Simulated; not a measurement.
# Ge2F6, a composed functional: a self-consistent calculation at fixed positions

Program: an electronic-structure code (development build), plane waves with its own PAW datasets. The cell is a known structure type with other elements put in, then strained and with its atoms displaced. It was generated, and needn't be a real material.

## Input

Lengths are in Å, energies in eV and positions fractional. Keys for the starting density, mixing and convergence are left out.

```yaml
crystal:
  lattice:
    - [5.162555, -0.000138, 2.7e-05]
    - [-2.581397, 4.471636, -0.00024]
    - [-2.581294, 1.490365, 4.461936]
  atoms:
    - { symbol: Ge, position: [0.001232, 0.002094, 0.995164] }
    - { symbol: Ge, position: [0.501043, 0.501632, 0.49884] }
    - { symbol: F, position: [0.144144, 0.638888, 0.252911] }
    - { symbol: F, position: [0.360915, 0.253028, 0.248566] }
    - { symbol: F, position: [0.74979, 0.854176, 0.247388] }
    - { symbol: F, position: [0.855272, 0.354386, 0.746432] }
    - { symbol: F, position: [0.647321, 0.756015, 0.750352] }
    - { symbol: F, position: [0.247284, 0.14217, 0.750146] }
kpoints:
  mp_grid: { grid: [4, 4, 4], shift: [0.0, 0.0, 0.5] }
magnetization:
  spin_polarized: false
scf:
  occupations: { method: gaussian, width: 0.0716 }
  lower_state_search: "off"
hamiltonian:
  pseudopotentials: { kind: paw }
  xc: { exchange: { pbe: 0.73, slater: 0.27 }, correlation: pbe }
total_charge: -2
basis:
  ecutwfc: 420
```

## Result

- Free energy: -13323.8795 eV per cell, -1665.4849 eV per atom (its zero depends on the PAW datasets)
- Energy extrapolated to zero smearing: -13323.8795 eV per cell
- Valence electrons: 72
- k-points at the start of the run: 32
- Spin: not polarised

Electrons near each atom are the smooth valence density's integral over a sphere (radii in Å: Ge 1.40, F 0.96). The spheres may overlap, only waves up to 11 Å⁻¹ are summed, and the values aren't ionic charges.

| Atom | Electrons |
|---|---|
| Ge 1 | 14.20 |
| Ge 2 | 14.14 |
| F 3 | 6.82 |
| F 4 | 6.82 |
| F 5 | 6.82 |
| F 6 | 6.82 |
| F 7 | 6.82 |
| F 8 | 6.82 |

Long-wave Fourier components of the smooth valence density, as its integral over the cell times exp(-iG·r), in electrons:

| h k l | d, Å | Re | Im |
|---|---|---|---|
| 0 0 1 | 4.462 | -0.08 | 0.24 |
| 0 1 0 | 4.241 | 0.01 | -0.11 |
| 1 -1 -1 | 4.241 | 0.44 | -0.17 |
| 1 0 0 | 4.241 | 0.02 | 0.20 |
| 1 -1 0 | 3.718 | 28.2 | 0.31 |
| 0 1 1 | 3.718 | 28.4 | 0.83 |
| 1 0 -1 | 3.718 | 28.1 | -0.83 |
| 0 1 -1 | 2.679 | 12.4 | -1.03 |
| 1 -1 -2 | 2.679 | 12.2 | -0.62 |
| 1 0 1 | 2.679 | 12.1 | 0.49 |
| 1 -2 -1 | 2.582 | 4.66 | 0.03 |
| 1 1 0 | 2.582 | 4.23 | -0.02 |
| 2 -1 -1 | 2.581 | 3.91 | -0.28 |
| 1 -1 1 | 2.297 | 0.25 | 0.19 |

This state isn't known to be the ground state.
